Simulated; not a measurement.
# In2Tl2Se3Si, HSE06: a self-consistent calculation at fixed positions

Program: an electronic-structure code (development build), plane waves with its own PAW datasets. The cell is a crystal's, with a point defect. It was generated, and needn't be a real material.

## Input

Lengths are in Å, energies in eV and positions fractional. Keys for the starting density, mixing and convergence are left out.

```yaml
crystal:
  lattice:
    - [-3.989055, 3.959534, 3.436015]
    - [3.939625, -3.928808, 3.341482]
    - [4.051586, 3.991338, -3.399777]
  atoms:
    - { symbol: In, position: [0.744931, 0.249864, 0.504781] }
    - { symbol: In, position: [0.263416, 0.783388, 0.510566] }
    - { symbol: Tl, position: [0.208143, 0.222557, 0.981433] }
    - { symbol: Tl, position: [0.746867, 0.778951, 0.008312] }
    - { symbol: Se, position: [0.683689, 0.19479, 0.869658] }
    - { symbol: Se, position: [0.180158, 0.343248, 0.520089] }
    - { symbol: Si, position: [0.357064, 0.850669, 0.177371] }
    - { symbol: Se, position: [0.813179, 0.670513, 0.483894] }
kpoints:
  mp_grid: { grid: [2, 2, 2], shift: [0, 0, 0] }
magnetization:
  spin_polarized: false
scf:
  occupations: { method: fermi_dirac }
hamiltonian:
  pseudopotentials: { kind: paw }
  xc: hse06
basis:
  ecutwfc: 420
```

## Result

The hybrid ran on the mesh above. Its free energy and density were then corrected to a 4×4×3 mesh, by adding the change that a PBE run showed between the two meshes.

- Free energy: -51147.3960 eV per cell, -6393.4245 eV per atom (its zero depends on the PAW datasets)
- Valence electrons: 104
- k-points at the start of the run: 8
- Spin: not polarised

Electrons near each atom are the smooth valence density's integral over a sphere (radii in Å: In 1.40, Tl 1.40, Se 1.40, Si 1.40). The spheres may overlap, only waves up to 11 Å⁻¹ are summed, and the values aren't ionic charges.

| Atom | Electrons |
|---|---|
| In 1 | 11.61 |
| In 2 | 11.53 |
| Tl 3 | 11.14 |
| Tl 4 | 11.15 |
| Se 5 | 15.02 |
| Se 6 | 15.01 |
| Si 7 | 3.09 |
| Se 8 | 15.01 |

Long-wave Fourier components of the smooth valence density, as its integral over the cell times exp(-iG·r), in electrons:

| h k l | d, Å | Re | Im |
|---|---|---|---|
| 0 0 1 | 5.681 | -17.8 | 9.95 |
| 1 -1 0 | 5.591 | -1.39 | 1.55 |
| 1 0 -1 | 5.206 | -5.95 | 10.1 |
| 1 0 0 | 5.181 | 5.29 | 11.3 |
| 0 1 -1 | 5.134 | 4.11 | -10.4 |
| 0 1 0 | 5.131 | -2.35 | -10.6 |
| 1 -1 -1 | 3.995 | 13.4 | 10.3 |
| 1 -1 1 | 3.975 | 10.1 | -5.22 |
| 1 1 -1 | 3.388 | 5.17 | -1.36 |
| 1 0 -2 | 3.186 | 24.3 | 4.40 |
| 1 0 1 | 3.169 | -14.4 | 4.32 |
| 2 -1 -1 | 3.165 | -26.8 | -11.7 |
| 0 1 -2 | 3.164 | -17.7 | -3.05 |
| 0 1 1 | 3.162 | 27.0 | -4.99 |

This state isn't known to be the ground state.
